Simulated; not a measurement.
# BiN2Zr2, a composed functional: a self-consistent calculation at fixed positions

Program: an electronic-structure code (development build), plane waves with its own PAW datasets. The cell is a known structure type with other elements put in, at an estimated volume. It was generated, and needn't be a real material.

## Input

Lengths are in Å, energies in eV and positions fractional. Keys for the starting density, mixing and convergence are left out.

```yaml
crystal:
  lattice:
    - [0.0, 3.685135, 0.0]
    - [3.685135, 0.0, 0.0]
    - [1.842568, 1.842568, -6.158471]
  atoms:
    - { symbol: Bi, position: [0.0, 0.0, 0.0] }
    - { symbol: "N", position: [0.25, 0.75, 0.5] }
    - { symbol: "N", position: [0.75, 0.25, 0.5] }
    - { symbol: Zr, position: [0.344, 0.344, 0.312] }
    - { symbol: Zr, position: [0.656, 0.656, 0.688] }
kpoints:
  mp_grid: { grid: [3, 3, 2], shift: [0, 0, 0] }
magnetization:
  spin_polarized: false
scf:
  occupations: { method: gaussian, width: 0.1296 }
hamiltonian:
  pseudopotentials: { kind: paw }
  xc: { preset: r2scan0, exx: 0.288 }
basis:
  ecutwfc: 500
```

## Result

The hybrid ran on the mesh above. Its free energy and density were then corrected to a 5×5×3 mesh, by adding the change that an r2SCAN run showed between the two meshes.

- Free energy: -21571.6360 eV per cell, -4314.3272 eV per atom (its zero depends on the PAW datasets)
- Valence electrons: 49
- k-points at the start of the run: 8
- Spin: not polarised

Electrons near each atom are the smooth valence density's integral over a sphere (radii in Å: Bi 1.40, N 1.02, Zr 1.40). The spheres may overlap, only waves up to 11 Å⁻¹ are summed, and the values aren't ionic charges.

| Atom | Electrons |
|---|---|
| Bi 1 | 13.05 |
| N 2 | 5.03 |
| N 3 | 5.03 |
| Zr 4 | 10.12 |
| Zr 5 | 10.12 |

Long-wave Fourier components of the smooth valence density, as its integral over the cell times exp(-iG·r), in electrons:

| h k l | d, Å | Re | Im |
|---|---|---|---|
| 0 0 1 | 6.159 | -4.24 | 0.00 |
| 0 1 0 | 3.530 | 1.70 | 0.00 |
| 0 1 1 | 3.530 | 1.70 | 0.00 |
| 1 0 0 | 3.530 | 1.70 | 0.00 |
| 1 0 1 | 3.530 | 1.70 | 0.00 |
| 0 0 2 | 3.079 | 6.85 | 0.00 |
| 0 1 2 | 2.742 | 17.4 | 0.00 |
| 0 1 -1 | 2.742 | 17.4 | 0.00 |
| 1 0 2 | 2.742 | 17.4 | 0.00 |
| 1 0 -1 | 2.742 | 17.4 | 0.00 |
| 1 -1 0 | 2.606 | 10.2 | 0.00 |
| 1 1 1 | 2.606 | 10.2 | 0.00 |
| 1 1 0 | 2.400 | 8.22 | 0.00 |
| 1 -1 1 | 2.400 | 8.21 | 0.00 |

This state isn't known to be the ground state.
